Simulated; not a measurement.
# Zr16Pd8, r2SCAN: a self-consistent calculation at fixed positions

Program: an electronic-structure code (development build), plane waves with its own PAW datasets. The cell is disordered. It was generated, and needn't be a real material.

## Input

Lengths are in Å, energies in eV and positions fractional. Keys for the starting density, mixing and convergence are left out.

```yaml
crystal:
  lattice:
    - [8.242757, 0.663653, -0.745829]
    - [0.194809, 8.544698, -0.64191]
    - [-0.628328, -1.536505, 7.81248]
  atoms:
    - { symbol: Zr, position: [0.351116, 0.298663, 0.777934] }
    - { symbol: Zr, position: [0.182593, 0.398941, 0.38776] }
    - { symbol: Zr, position: [0.937166, 0.564977, 0.161091] }
    - { symbol: Zr, position: [0.55604, 0.935659, 0.688835] }
    - { symbol: Zr, position: [0.097272, 0.726547, 0.808443] }
    - { symbol: Zr, position: [0.728244, 0.448037, 0.36569] }
    - { symbol: Zr, position: [0.921354, 0.175886, 0.157069] }
    - { symbol: Zr, position: [0.408491, 0.596852, 0.677316] }
    - { symbol: Zr, position: [0.756088, 0.662058, 0.807253] }
    - { symbol: Zr, position: [0.410887, 0.846971, 0.023066] }
    - { symbol: Zr, position: [0.087729, 0.100162, 0.538049] }
    - { symbol: Zr, position: [0.580425, 0.530853, 0.029132] }
    - { symbol: Zr, position: [0.104446, 0.864869, 0.190089] }
    - { symbol: Zr, position: [0.252297, 0.17252, 0.055258] }
    - { symbol: Zr, position: [0.449106, 0.695973, 0.356755] }
    - { symbol: Zr, position: [0.723987, 0.119594, 0.426694] }
    - { symbol: Pd, position: [0.682, 0.222182, 0.880262] }
    - { symbol: Pd, position: [0.38394, 0.023233, 0.368858] }
    - { symbol: Pd, position: [0.895674, 0.998434, 0.774049] }
    - { symbol: Pd, position: [0.982248, 0.425983, 0.635016] }
    - { symbol: Pd, position: [0.971339, 0.295858, 0.882122] }
    - { symbol: Pd, position: [0.162684, 0.769565, 0.499579] }
    - { symbol: Pd, position: [0.744397, 0.847696, 0.148207] }
    - { symbol: Pd, position: [0.253063, 0.500555, 0.081904] }
kpoints:
  mp_grid: { grid: [3, 3, 3], shift: [0.0, 0.5, 0.0] }
magnetization:
  spin_polarized: false
scf:
  occupations: { method: fermi_dirac, width: 0.0368 }
  lower_state_search: "off"
hamiltonian:
  pseudopotentials: { kind: paw }
  xc: r2scan
basis:
  ecutwfc: 500
```

## Result

- Free energy: -123003.0826 eV per cell, -5125.1284 eV per atom (its zero depends on the PAW datasets)
- Energy extrapolated to zero smearing: -123003.0201 eV per cell
- Valence electrons: 336
- k-points at the start of the run: 14
- Spin: not polarised

Electrons near each atom are the smooth valence density's integral over a sphere (radii in Å: Zr 1.40, Pd 1.40). The spheres may overlap, only waves up to 11 Å⁻¹ are summed, and the values aren't ionic charges.

| Atom | Electrons |
|---|---|
| Zr 1 | 10.06 |
| Zr 2 | 10.03 |
| Zr 3 | 10.11 |
| Zr 4 | 9.95 |
| Zr 5 | 10.09 |
| Zr 6 | 10.06 |
| Zr 7 | 10.09 |
| Zr 8 | 10.22 |
| Zr 9 | 10.05 |
| Zr 10 | 10.16 |
| Zr 11 | 10.02 |
| Zr 12 | 10.24 |
| Zr 13 | 10.14 |
| Zr 14 | 10.03 |
| Zr 15 | 10.13 |
| Zr 16 | 9.87 |
| Pd 17 | 17.48 |
| Pd 18 | 17.39 |
| Pd 19 | 17.39 |
| Pd 20 | 17.49 |
| Pd 21 | 17.52 |
| Pd 22 | 17.43 |
| Pd 23 | 17.38 |
| Pd 24 | 17.44 |

Long-wave Fourier components of the smooth valence density, as the integral over the cell of the density times exp(-iG·r), in electrons:

| h k l | d, Å | Re | Im |
|---|---|---|---|
| 0 1 0 | 8.243 | -1.07 | -1.34 |
| 1 0 0 | 8.149 | 28.2 | -7.41 |
| 0 0 1 | 7.599 | 18.0 | 7.41 |
| 0 1 -1 | 6.460 | -33.0 | -5.08 |
| 1 0 -1 | 6.059 | 16.3 | 6.90 |
| 1 1 0 | 5.990 | 6.17 | -8.99 |
| 1 -1 0 | 5.618 | -22.4 | 34.0 |
| 1 1 -1 | 5.591 | 7.16 | -1.37 |
| 1 0 1 | 5.163 | -18.1 | 36.6 |
| 0 1 1 | 4.994 | 7.32 | -14.2 |
| 1 -1 1 | 4.660 | 13.3 | 11.3 |
| 1 -1 -1 | 4.388 | 36.3 | 16.6 |
| 1 1 1 | 4.138 | -11.8 | 20.8 |
| 0 2 0 | 4.122 | 2.33 | 6.16 |

This state isn't known to be the ground state.
